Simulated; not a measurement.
# Tl4Ga4Se8, r2SCAN: a self-consistent calculation at fixed positions

Program: an electronic-structure code (development build), plane waves with its own PAW datasets. The cell is a slab in vacuum. It was generated, and needn't be a real material.

## Input

Lengths are in Å, energies in eV and positions fractional. Keys for the starting density, mixing and convergence are left out.

```yaml
crystal:
  lattice:
    - [6.731299, 0.0, 0.0]
    - [-3.181088, 5.652553, 0.0]
    - [0.0, 0.0, 27.83586953]
  atoms:
    - { symbol: Tl, position: [0.996446, 0.276054, 0.3053614] }
    - { symbol: Tl, position: [0.047854, 0.800157, 0.52105023] }
    - { symbol: Tl, position: [0.022498, 0.788252, 0.31236237] }
    - { symbol: Tl, position: [0.059616, 0.319731, 0.52455236] }
    - { symbol: Ga, position: [0.508951, 0.021653, 0.41421136] }
    - { symbol: Ga, position: [0.555948, 0.538916, 0.62646718] }
    - { symbol: Ga, position: [0.520082, 0.550673, 0.41550573] }
    - { symbol: Ga, position: [0.571243, 0.059761, 0.63038157] }
    - { symbol: Se, position: [0.856035, 0.975391, 0.41692518] }
    - { symbol: Se, position: [0.874171, 0.470674, 0.63195078] }
    - { symbol: Se, position: [0.528987, 0.305106, 0.34861058] }
    - { symbol: Se, position: [0.56866, 0.80299, 0.56054384] }
    - { symbol: Se, position: [0.213602, 0.656306, 0.41512886] }
    - { symbol: Se, position: [0.251435, 0.152346, 0.62640135] }
    - { symbol: Se, position: [0.539847, 0.312186, 0.48129084] }
    - { symbol: Se, position: [0.540725, 0.823575, 0.6946386] }
kpoints:
  mp_grid: { grid: [3, 3, 1], shift: [0.0, 0.5, 0.0] }
magnetization:
  spin_polarized: false
scf:
  occupations: { method: gaussian, width: 0.0979 }
  lower_state_search: "off"
hamiltonian:
  pseudopotentials: { kind: paw }
  xc: r2scan
efield:
  axis: 3
  dipole_correction: true
basis:
  ecutwfc: 500
```

## Result

- Free energy: -104827.6507 eV per cell, -6551.7282 eV per atom (its zero depends on the PAW datasets)
- Energy extrapolated to zero smearing: -104827.6244 eV per cell
- Valence electrons: 232
- k-points at the start of the run: 5
- Spin: not polarised

Electrons near each atom are the smooth valence density's integral over a sphere (radii in Å: Tl 1.40, Ga 1.40, Se 1.40). The spheres may overlap, only waves up to 11 Å⁻¹ are summed, and the values aren't ionic charges.

| Atom | Electrons |
|---|---|
| Tl 1 | 11.16 |
| Tl 2 | 11.14 |
| Tl 3 | 11.15 |
| Tl 4 | 11.13 |
| Ga 5 | 12.14 |
| Ga 6 | 12.07 |
| Ga 7 | 12.00 |
| Ga 8 | 12.12 |
| Se 9 | 14.98 |
| Se 10 | 15.01 |
| Se 11 | 15.02 |
| Se 12 | 15.02 |
| Se 13 | 15.13 |
| Se 14 | 15.02 |
| Se 15 | 14.98 |
| Se 16 | 14.92 |

Long-wave Fourier components of the smooth valence density, as the integral over the cell of the density times exp(-iG·r), in electrons:

| h k l | d, Å | Re | Im |
|---|---|---|---|
| 0 0 1 | 27.836 | -170 | -1.63 |
| 0 0 2 | 13.918 | 39.9 | 0.36 |
| 0 0 3 | 9.279 | 49.9 | -2.00 |
| 0 0 4 | 6.959 | -55.1 | 13.1 |
| 1 0 0 | 5.866 | -35.3 | 11.6 |
| 1 0 1 | 5.740 | 20.9 | -30.7 |
| 1 0 -1 | 5.740 | 35.5 | 16.9 |
| 1 -1 0 | 5.700 | -1.83 | -1.10 |
| 0 1 0 | 5.653 | 0.71 | 0.28 |
| 1 -1 1 | 5.584 | -12.1 | 0.12 |
| 1 -1 -1 | 5.584 | 10.7 | 4.98 |
| 0 0 5 | 5.567 | 18.7 | -27.0 |
| 0 1 1 | 5.540 | -9.13 | 3.53 |
| 0 1 -1 | 5.540 | 11.1 | -3.20 |

This state isn't known to be the ground state.
